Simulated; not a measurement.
# Ti2Cl2O2Au, a composed functional: a self-consistent calculation at fixed positions

Program: an electronic-structure code (development build), plane waves with its own PAW datasets. The cell is a crystal's, with a point defect. It was generated, and needn't be a real material.

## Input

Lengths are in Å, energies in eV and positions fractional. Keys for the starting density, mixing and convergence are left out.

```yaml
crystal:
  lattice:
    - [4.002658, 0.076777, 0.040202]
    - [0.068471, 3.475657, -0.047469]
    - [0.085178, -0.112775, 8.083849]
  atoms:
    - { symbol: Ti, position: [0.992836, 0.504754, 0.145724] }
    - { symbol: Ti, position: [0.507509, 0.021152, 0.884397] }
    - { symbol: Cl, position: [0.996728, 0.994487, 0.321137] }
    - { symbol: Cl, position: [0.480209, 0.469095, 0.684756] }
    - { symbol: O, position: [0.006769, 0.002983, 0.942771] }
    - { symbol: O, position: [0.518562, 0.519389, 0.090845] }
    - { symbol: Au, position: [0.517883, 0.897642, 0.437864] }
kpoints:
  mp_grid: { grid: [5, 5, 3], shift: [0.5, 0.5, 0.0] }
magnetization:
  spin_polarized: false
scf:
  occupations: { method: fermi_dirac, width: 0.0566 }
  lower_state_search: "off"
hamiltonian:
  pseudopotentials: { kind: paw }
  xc: { exchange: r2scan, correlation: pbe }
total_charge: -1
basis:
  ecutwfc: 500
```

## Result

- Free energy: -21466.7736 eV per cell, -3066.6819 eV per atom (its zero depends on the PAW datasets)
- Energy extrapolated to zero smearing: -21466.7317 eV per cell
- Valence electrons: 70
- k-points at the start of the run: 38
- Spin: not polarised

Electrons near each atom are the smooth valence density's integral over a sphere (radii in Å: Ti 1.40, Cl 1.28, O 0.95, Au 1.40). The spheres may overlap, only waves up to 11 Å⁻¹ are summed, and the values aren't ionic charges.

| Atom | Electrons |
|---|---|
| Ti 1 | 11.41 |
| Ti 2 | 11.11 |
| Cl 3 | 6.89 |
| Cl 4 | 6.49 |
| O 5 | 5.73 |
| O 6 | 5.74 |
| Au 7 | 18.25 |

Long-wave Fourier components of the smooth valence density, as its integral over the cell times exp(-iG·r), in electrons:

| h k l | d, Å | Re | Im |
|---|---|---|---|
| 0 0 1 | 8.080 | 3.66 | -9.15 |
| 0 0 2 | 4.040 | 8.78 | 9.28 |
| 1 0 0 | 4.000 | -14.2 | 2.32 |
| 1 0 1 | 3.615 | 13.3 | -10.8 |
| 1 0 -1 | 3.554 | 9.97 | 9.76 |
| 0 1 0 | 3.473 | 10.5 | 6.91 |
| 0 1 -1 | 3.224 | -12.7 | -11.5 |
| 0 1 1 | 3.158 | -2.97 | -2.14 |
| 1 0 2 | 2.873 | -9.66 | -8.76 |
| 1 0 -2 | 2.812 | -8.18 | 11.0 |
| 0 0 3 | 2.693 | -7.10 | -7.65 |
| 1 1 0 | 2.675 | -8.38 | -4.42 |
| 0 1 -2 | 2.671 | 13.4 | -24.8 |
| 0 1 2 | 2.598 | 6.51 | 33.4 |

This state isn't known to be the ground state.
